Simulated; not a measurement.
# Ni2TbP2, r2SCAN +U: a self-consistent calculation at fixed positions

Program: an electronic-structure code (development build), plane waves with its own PAW datasets. The cell is a slab in vacuum. It was generated, and needn't be a real material.

## Input

Lengths are in Å, energies in eV and positions fractional. Keys for the starting density, mixing and convergence are left out.

```yaml
crystal:
  lattice:
    - [3.914515, 0.0, 0.0]
    - [2.165311, -5.082232, 0.0]
    - [0.0, 0.0, 19.50474052]
  atoms:
    - { symbol: Ni, position: [0.785749, 0.50648, 0.43579149] }
    - { symbol: Ni, position: [0.15474, 0.68684, 0.51745083] }
    - { symbol: Tb, position: [0.899721, 0.29951, 0.56420851] }
    - { symbol: P, position: [0.310639, 0.337463, 0.46079133] }
    - { symbol: P, position: [0.552639, 0.902321, 0.50487277] }
kpoints:
  mp_grid: { grid: [5, 4, 1], shift: [0.5, 0.0, 0.0] }
magnetization:
  spin_polarized: false
scf:
  occupations: { method: gaussian, width: 0.0609 }
hamiltonian:
  pseudopotentials: { kind: paw }
  xc: r2scan
  hubbard:
    projectors: all-electron-ortho-atomic
    sites:
      - { species: Ni, l: d, u_eff: 1.86 }
      - { species: Tb, l: f, u_eff: 3.71 }
efield:
  axis: 3
  dipole_correction: true
  amplitude: -0.093
basis:
  ecutwfc: 500
```

## Result

- Free energy: -23158.3397 eV per cell, -4631.6679 eV per atom (its zero depends on the PAW datasets)
- Energy extrapolated to zero smearing: -23158.3362 eV per cell
- Valence electrons: 65
- k-points at the start of the run: 11
- Spin: not polarised

Electrons near each atom are the smooth valence density's integral over a sphere (radii in Å: Ni 1.38, Tb 1.40, P 1.39). The spheres may overlap, only waves up to 11 Å⁻¹ are summed, and the values aren't ionic charges.

| Atom | Electrons |
|---|---|
| Ni 1 | 17.96 |
| Ni 2 | 18.13 |
| Tb 3 | 16.78 |
| P 4 | 5.33 |
| P 5 | 4.71 |

Eigenvalues of the Hubbard occupation matrices (for one spin):

- Ni 1 3d: 0.84 0.88 0.90 0.94 0.96
- Ni 2 3d: 0.84 0.87 0.90 0.92 0.94
- Tb 3 4f: 0.02 0.03 0.08 1.00 1.00 1.00 1.00

Long-wave Fourier components of the smooth valence density, as the integral over the cell of the density times exp(-iG·r), in electrons:

| h k l | d, Å | Re | Im |
|---|---|---|---|
| 0 0 1 | 19.505 | -61.0 | 1.19 |
| 0 0 2 | 9.752 | 50.1 | -2.17 |
| 0 0 3 | 6.502 | -35.0 | 2.95 |
| 0 1 0 | 5.082 | -26.0 | 0.13 |
| 0 1 1 | 4.918 | 27.5 | 3.01 |
| 0 1 -1 | 4.918 | 20.8 | -5.56 |
| 0 0 4 | 4.876 | 18.6 | -3.71 |
| 0 1 2 | 4.507 | -24.6 | -3.33 |
| 0 1 -2 | 4.507 | -13.2 | 12.1 |
| 0 1 3 | 4.004 | 17.9 | 0.98 |
| 0 1 -3 | 4.004 | 4.99 | -18.1 |
| 0 0 5 | 3.901 | -4.14 | 4.64 |
| 1 1 0 | 3.701 | 4.37 | -12.9 |
| 1 1 1 | 3.636 | -5.98 | 15.1 |

This state isn't known to be the ground state. Spin polarisation was switched off, and a magnetic state may lie much lower.
